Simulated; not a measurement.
# PaNa3F8, a composed functional: a self-consistent calculation at fixed positions

Program: an electronic-structure code (development build), plane waves with its own PAW datasets. The cell is strained, with displaced atoms. It was generated, and needn't be a real material.

## Input

Lengths are in Å, energies in eV and positions fractional. Keys for the starting density, mixing and convergence are left out.

```yaml
crystal:
  lattice:
    - [0.011385, 5.55938, -0.01074]
    - [5.56262, 0.011385, -0.029139]
    - [2.816099, 2.796107, -5.633098]
  atoms:
    - { symbol: Pa, position: [0.988224, 0.023629, 0.005999] }
    - { symbol: Na, position: [0.748716, 0.25343, 0.51196] }
    - { symbol: Na, position: [0.258708, 0.747768, 0.488576] }
    - { symbol: F, position: [0.345744, 0.319337, 0.790619] }
    - { symbol: F, position: [0.345006, 0.864625, 0.782699] }
    - { symbol: F, position: [0.889173, 0.893599, 0.772491] }
    - { symbol: F, position: [0.909364, 0.324903, 0.782588] }
    - { symbol: F, position: [0.660246, 0.135203, 0.231038] }
    - { symbol: F, position: [0.679212, 0.655524, 0.220621] }
    - { symbol: F, position: [0.107867, 0.666664, 0.241575] }
    - { symbol: F, position: [0.120594, 0.099752, 0.229337] }
    - { symbol: Na, position: [0.495758, 0.491795, 0.990951] }
kpoints:
  mp_grid: { grid: [4, 4, 3], shift: [0.5, 0.5, 0.0] }
magnetization:
  spin_polarized: false
scf:
  occupations: { method: fermi_dirac }
  lower_state_search: "off"
hamiltonian:
  pseudopotentials: { kind: paw }
  xc:
    exchange: { pbe: { weight: 1.0, kappa: 1.225, mu: 0.1464 } }
    correlation: lda
basis:
  ecutwfc: 420
```

## Result

- Free energy: -24588.4675 eV per cell, -2049.0390 eV per atom (its zero depends on the PAW datasets)
- Energy extrapolated to zero smearing: -24588.4675 eV per cell
- Valence electrons: 96
- k-points at the start of the run: 24
- Spin: not polarised

Electrons near each atom are the smooth valence density's integral over a sphere (radii in Å: Pa 1.40, Na 1.40, F 0.96). The spheres may overlap, only waves up to 11 Å⁻¹ are summed, and the values aren't ionic charges.

| Atom | Electrons |
|---|---|
| Pa 1 | 10.08 |
| Na 2 | 8.22 |
| Na 3 | 8.22 |
| F 4 | 6.78 |
| F 5 | 6.71 |
| F 6 | 6.73 |
| F 7 | 6.84 |
| F 8 | 6.76 |
| F 9 | 6.74 |
| F 10 | 6.73 |
| F 11 | 6.77 |
| Na 12 | 8.24 |

Long-wave Fourier components of the smooth valence density, as its integral over the cell times exp(-iG·r), in electrons:

| h k l | d, Å | Re | Im |
|---|---|---|---|
| 0 0 1 | 5.613 | 9.72 | -0.24 |
| 0 1 1 | 5.005 | 7.42 | -2.05 |
| 1 0 1 | 4.989 | 5.75 | -1.03 |
| 1 0 0 | 4.974 | 6.74 | 0.09 |
| 0 1 0 | 4.964 | 6.73 | -1.88 |
| 1 1 1 | 3.940 | 0.48 | -0.76 |
| 1 -1 0 | 3.924 | 0.46 | 0.12 |
| 1 1 2 | 3.240 | 23.6 | -0.25 |
| 1 -1 -1 | 3.223 | 30.6 | 0.04 |
| 1 1 0 | 3.210 | 26.7 | -0.31 |
| 1 -1 1 | 3.209 | 22.4 | 1.42 |
| 0 1 2 | 3.120 | -7.47 | -2.49 |
| 1 0 2 | 3.110 | -2.59 | -0.65 |
| 1 0 -1 | 3.099 | -5.25 | 0.93 |

This state isn't known to be the ground state.
